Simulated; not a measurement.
# S2KRe2, LDA with spin-orbit coupling: a self-consistent calculation at fixed positions

Program: an electronic-structure code (development build), plane waves with its own PAW datasets. The cell is a known structure type with other elements put in, at an estimated volume. It was generated, and needn't be a real material.

## Input

Lengths are in Å, energies in eV and positions fractional. Keys for the starting density, mixing and convergence are left out.

```yaml
crystal:
  lattice:
    - [0.0, 3.92144516, 0.0]
    - [3.92144516, 0.0, 0.0]
    - [1.96072208, 1.96072208, -6.63521728]
  atoms:
    - { symbol: S, position: [0.36, 0.36, 0.28] }
    - { symbol: S, position: [0.64, 0.64, 0.72] }
    - { symbol: K, position: [0.0, 0.0, 0.0] }
    - { symbol: Re, position: [0.75, 0.25, 0.5], spin: 2, spin_axis: [0.27265, 0.27265, -0.92267] }
    - { symbol: Re, position: [0.25, 0.75, 0.5], spin: 2, spin_axis: [0.27265, 0.27265, -0.92267] }
kpoints:
  mp_grid: { grid: [5, 5, 3], shift: [0.0, 0.0, 0.0] }
magnetization:
  noncollinear: true
  spin_orbit: true
scf:
  occupations: { method: fermi_dirac }
hamiltonian:
  pseudopotentials: { kind: paw_fr }
  xc: lda
basis:
  ecutwfc: 420
```

## Result

- Free energy: -24503.1249 eV per cell, -4900.6250 eV per atom (its zero depends on the PAW datasets)
- Energy extrapolated to zero smearing: -24503.0877 eV per cell
- Valence electrons: 51
- k-points at the start of the run: 24
- Spin: spinor wavefunctions, with every site's spin moment under 0.01 μB

Electrons near each atom are the smooth valence density's integral over a sphere (radii in Å: S 1.32, K 1.40, Re 1.40). The spheres may overlap, only waves up to 11 Å⁻¹ are summed, and the values aren't ionic charges.

| Atom | Electrons |
|---|---|
| S 1 | 5.57 |
| S 2 | 5.57 |
| K 3 | 7.84 |
| Re 4 | 13.84 |
| Re 5 | 13.84 |

Long-wave Fourier components of the smooth valence density, as its integral over the cell times exp(-iG·r), in electrons:

| h k l | d, Å | Re | Im |
|---|---|---|---|
| 0 0 1 | 6.635 | -20.5 | 0.00 |
| 0 1 0 | 3.761 | 1.51 | 0.00 |
| 1 0 0 | 3.761 | 1.51 | 0.00 |
| 0 1 1 | 3.761 | 1.51 | 0.00 |
| 1 0 1 | 3.761 | 1.51 | 0.00 |
| 0 0 2 | 3.318 | 18.0 | 0.00 |
| 0 1 -1 | 2.934 | 9.14 | 0.00 |
| 1 0 -1 | 2.934 | 9.14 | 0.00 |
| 0 1 2 | 2.934 | 9.14 | 0.00 |
| 1 0 2 | 2.934 | 9.14 | 0.00 |
| 1 -1 0 | 2.773 | -5.86 | 0.00 |
| 1 1 1 | 2.773 | -5.86 | 0.00 |
| 1 1 0 | 2.558 | 17.2 | 0.00 |
| 1 -1 1 | 2.558 | 17.2 | 0.00 |

This state isn't known to be the ground state.
